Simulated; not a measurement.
# Pb2Te2Au8, LDA with spin-orbit coupling: a self-consistent calculation at fixed positions

Program: an electronic-structure code (development build), plane waves with its own PAW datasets. The cell is a known structure type with other elements put in, at an estimated volume. It was generated, and needn't be a real material.

## Input

Lengths are in Å, energies in eV and positions fractional. Keys for the starting density, mixing and convergence are left out.

```yaml
crystal:
  lattice:
    - [0.0, 5.70352, 0.0]
    - [6.24204, 0.0, 0.0]
    - [-1.96285, 2.85176, -6.845319]
  atoms:
    - { symbol: Pb, position: [0.74139, 0.25, 0.0] }
    - { symbol: Pb, position: [0.25861, 0.75, 0.0] }
    - { symbol: Te, position: [0.0, 0.5, 0.5] }
    - { symbol: Te, position: [0.5, 0.0, 0.5] }
    - { symbol: Au, position: [0.0144, 0.4392, 0.2068] }
    - { symbol: Au, position: [0.2212, 0.0608, 0.7932] }
    - { symbol: Au, position: [0.9856, 0.5608, 0.7932] }
    - { symbol: Au, position: [0.7788, 0.9392, 0.2068] }
    - { symbol: Au, position: [0.7476, 0.8255, 0.6056] }
    - { symbol: Au, position: [0.3532, 0.6745, 0.3944] }
    - { symbol: Au, position: [0.2524, 0.1745, 0.3944] }
    - { symbol: Au, position: [0.6468, 0.3255, 0.6056] }
kpoints:
  mp_grid: { grid: [4, 3, 3], shift: [0.0, 0.5, 0.0] }
magnetization:
  noncollinear: true
  spin_orbit: true
scf:
  occupations: { method: fermi_dirac, width: 0.0277 }
hamiltonian:
  pseudopotentials: { kind: paw_fr }
  xc: lda
basis:
  ecutwfc: 420
```

## Result

- Free energy: -140123.9955 eV per cell, -11676.9996 eV per atom (its zero depends on the PAW datasets)
- Energy extrapolated to zero smearing: -140123.9923 eV per cell
- Valence electrons: 212
- k-points at the start of the run: 19
- Spin: spinor wavefunctions, with every site's spin moment under 0.01 μB

Electrons near each atom are the smooth valence density's integral over a sphere (radii in Å: Pb 1.40, Te 1.40, Au 1.40). The spheres may overlap, only waves up to 11 Å⁻¹ are summed, and the values aren't ionic charges.

| Atom | Electrons |
|---|---|
| Pb 1 | 12.17 |
| Pb 2 | 12.17 |
| Te 3 | 16.36 |
| Te 4 | 16.36 |
| Au 5 | 18.30 |
| Au 6 | 18.30 |
| Au 7 | 18.30 |
| Au 8 | 18.30 |
| Au 9 | 18.40 |
| Au 10 | 18.40 |
| Au 11 | 18.40 |
| Au 12 | 18.40 |

Long-wave Fourier components of the smooth valence density, as its integral over the cell times exp(-iG·r), in electrons:

| h k l | d, Å | Re | Im |
|---|---|---|---|
| 0 0 1 | 6.845 | -39.5 | 0.00 |
| 1 0 0 | 5.265 | 16.7 | 0.00 |
| 1 0 1 | 5.265 | 16.6 | 0.00 |
| 1 1 0 | 4.183 | -35.1 | 0.00 |
| 1 -1 1 | 4.183 | 35.0 | 0.00 |
| 1 1 1 | 3.765 | 37.8 | 0.00 |
| 1 -1 0 | 3.765 | -37.8 | 0.00 |
| 1 0 2 | 3.563 | 26.7 | 0.00 |
| 1 0 -1 | 3.563 | 26.7 | 0.00 |
| 0 0 2 | 3.423 | 5.73 | 0.00 |
| 1 1 -1 | 3.402 | 20.2 | 0.00 |
| 1 -1 2 | 3.402 | -20.2 | 0.00 |
| 0 2 -1 | 3.077 | -11.2 | 0.00 |
| 0 2 0 | 3.000 | 10.1 | 0.00 |

This state isn't known to be the ground state.
